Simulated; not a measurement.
# Si6La10, r2SCAN: a self-consistent calculation at fixed positions

Program: an electronic-structure code (development build), plane waves with its own PAW datasets. The cell is a slab in vacuum. It was generated, and needn't be a real material.

## Input

Lengths are in Å, energies in eV and positions fractional. Keys for the starting density, mixing and convergence are left out.

```yaml
crystal:
  lattice:
    - [7.852604, 0.0, 0.0]
    - [3.52003, -8.116463, 0.0]
    - [0.0, 0.0, 23.22881764]
  atoms:
    - { symbol: Si, position: [0.03192, 0.886587, 0.58777433] }
    - { symbol: Si, position: [0.658816, 0.657944, 0.44537895] }
    - { symbol: Si, position: [0.628202, 0.460703, 0.63407522] }
    - { symbol: Si, position: [0.206106, 0.337867, 0.55384578] }
    - { symbol: Si, position: [0.064959, 0.099928, 0.4052584] }
    - { symbol: Si, position: [0.503374, 0.214091, 0.48403994] }
    - { symbol: La, position: [0.844049, 0.275451, 0.52005772] }
    - { symbol: La, position: [0.482969, 0.036931, 0.3681334] }
    - { symbol: La, position: [0.593892, 0.144302, 0.61570381] }
    - { symbol: La, position: [0.316561, 0.72615, 0.36592478] }
    - { symbol: La, position: [0.317033, 0.967391, 0.50993987] }
    - { symbol: La, position: [0.857728, 0.905956, 0.46652751] }
    - { symbol: La, position: [0.65909, 0.338348, 0.38053485] }
    - { symbol: La, position: [0.113975, 0.406985, 0.42700098] }
    - { symbol: La, position: [0.830919, 0.651919, 0.57306818] }
    - { symbol: La, position: [0.36905, 0.582073, 0.52919721] }
kpoints:
  mp_grid: { grid: [3, 3, 1], shift: [0.5, 0.0, 0.0] }
magnetization:
  spin_polarized: false
scf:
  occupations: { method: fermi_dirac }
  lower_state_search: "off"
hamiltonian:
  pseudopotentials: { kind: paw }
  xc: r2scan
efield:
  axis: 3
  dipole_correction: true
  amplitude: -0.299
basis:
  ecutwfc: 500
```

## Result

- Free energy: -66482.5020 eV per cell, -4155.1564 eV per atom (its zero depends on the PAW datasets)
- Energy extrapolated to zero smearing: -66482.1899 eV per cell
- Valence electrons: 134
- k-points at the start of the run: 5
- Spin: not polarised

Electrons near each atom are the smooth valence density's integral over a sphere (radii in Å: Si 1.40, La 1.40). The spheres may overlap, only waves up to 11 Å⁻¹ are summed, and the values aren't ionic charges.

| Atom | Electrons |
|---|---|
| Si 1 | 3.08 |
| Si 2 | 3.16 |
| Si 3 | 3.05 |
| Si 4 | 3.24 |
| Si 5 | 3.25 |
| Si 6 | 3.35 |
| La 7 | 8.27 |
| La 8 | 8.24 |
| La 9 | 8.19 |
| La 10 | 8.21 |
| La 11 | 8.25 |
| La 12 | 8.26 |
| La 13 | 8.26 |
| La 14 | 8.23 |
| La 15 | 8.21 |
| La 16 | 8.25 |

Long-wave Fourier components of the smooth valence density, as its integral over the cell times exp(-iG·r), in electrons:

| h k l | d, Å | Re | Im |
|---|---|---|---|
| 0 0 1 | 23.229 | -113 | -11.8 |
| 0 0 2 | 11.614 | 63.2 | 14.1 |
| 0 1 0 | 8.117 | 1.52 | -7.35 |
| 0 0 3 | 7.743 | -13.8 | -5.44 |
| 0 1 1 | 7.662 | -0.70 | 2.68 |
| 0 1 -1 | 7.662 | -1.08 | 8.75 |
| 1 0 0 | 7.204 | -12.8 | 4.85 |
| 1 1 0 | 6.927 | 6.68 | 2.63 |
| 1 0 1 | 6.881 | -1.81 | 0.29 |
| 1 0 -1 | 6.881 | 15.7 | -8.07 |
| 0 1 2 | 6.653 | 0.84 | 2.34 |
| 0 1 -2 | 6.653 | -1.58 | -5.77 |
| 1 1 1 | 6.638 | -9.44 | -3.44 |
| 1 1 -1 | 6.638 | 0.53 | 0.10 |

This state isn't known to be the ground state.
